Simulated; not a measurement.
# Ga4Hf4, r2SCAN: a self-consistent calculation at fixed positions

Program: an electronic-structure code (development build), plane waves with its own PAW datasets. The cell is a known structure type with other elements put in, at an estimated volume. It was generated, and needn't be a real material.

## Input

Lengths are in Å, energies in eV and positions fractional. Keys for the starting density, mixing and convergence are left out.

```yaml
crystal:
  lattice:
    - [7.134198, 0.0, 0.0]
    - [0.0, 3.906256, 0.0]
    - [0.0, 0.0, 5.408901]
  atoms:
    - { symbol: Ga, position: [0.04, 0.25, 0.63] }
    - { symbol: Ga, position: [0.46, 0.75, 0.13] }
    - { symbol: Ga, position: [0.54, 0.25, 0.87] }
    - { symbol: Ga, position: [0.96, 0.75, 0.37] }
    - { symbol: Hf, position: [0.178, 0.25, 0.124] }
    - { symbol: Hf, position: [0.322, 0.75, 0.624] }
    - { symbol: Hf, position: [0.678, 0.25, 0.376] }
    - { symbol: Hf, position: [0.822, 0.75, 0.876] }
kpoints:
  mp_grid: { grid: [3, 5, 4], shift: [0.0, 0.0, 0.0] }
magnetization:
  spin_polarized: false
scf:
  occupations: { method: cold, width: 0.2631 }
  lower_state_search: "off"
hamiltonian:
  pseudopotentials: { kind: paw }
  xc: r2scan
basis:
  ecutwfc: 500
```

## Result

- Free energy: -78097.9251 eV per cell, -9762.2406 eV per atom (its zero depends on the PAW datasets)
- Energy extrapolated to zero smearing: -78097.9238 eV per cell
- Valence electrons: 156
- k-points at the start of the run: 18
- Spin: not polarised

Electrons near each atom are the smooth valence density's integral over a sphere (radii in Å: Ga 1.40, Hf 1.40). The spheres may overlap, only waves up to 11 Å⁻¹ are summed, and the values aren't ionic charges.

| Atom | Electrons |
|---|---|
| Ga 1 | 12.53 |
| Ga 2 | 12.53 |
| Ga 3 | 12.53 |
| Ga 4 | 12.53 |
| Hf 5 | 23.85 |
| Hf 6 | 23.85 |
| Hf 7 | 23.85 |
| Hf 8 | 23.85 |

Long-wave Fourier components of the smooth valence density, as its integral over the cell times exp(-iG·r), in electrons:

| h k l | d, Å | Re | Im |
|---|---|---|---|
| 1 0 1 | 4.310 | -2.34 | 0.00 |
| 1 0 -1 | 4.310 | -2.34 | 0.00 |
| 2 0 0 | 3.567 | -12.6 | 0.00 |
| 0 1 1 | 3.167 | -23.0 | 0.00 |
| 0 1 -1 | 3.167 | 23.0 | 0.00 |
| 2 0 1 | 2.978 | -25.3 | 0.00 |
| 2 0 -1 | 2.978 | 25.3 | 0.00 |
| 1 1 1 | 2.894 | -37.1 | 0.00 |
| 1 1 -1 | 2.894 | -37.1 | 0.00 |
| 1 -1 1 | 2.894 | 37.1 | 0.00 |
| 1 -1 -1 | 2.894 | 37.1 | 0.00 |
| 0 0 2 | 2.704 | -1.40 | 0.00 |
| 2 1 0 | 2.634 | -65.8 | 0.00 |
| 2 -1 0 | 2.634 | 65.8 | 0.00 |

This state isn't known to be the ground state.
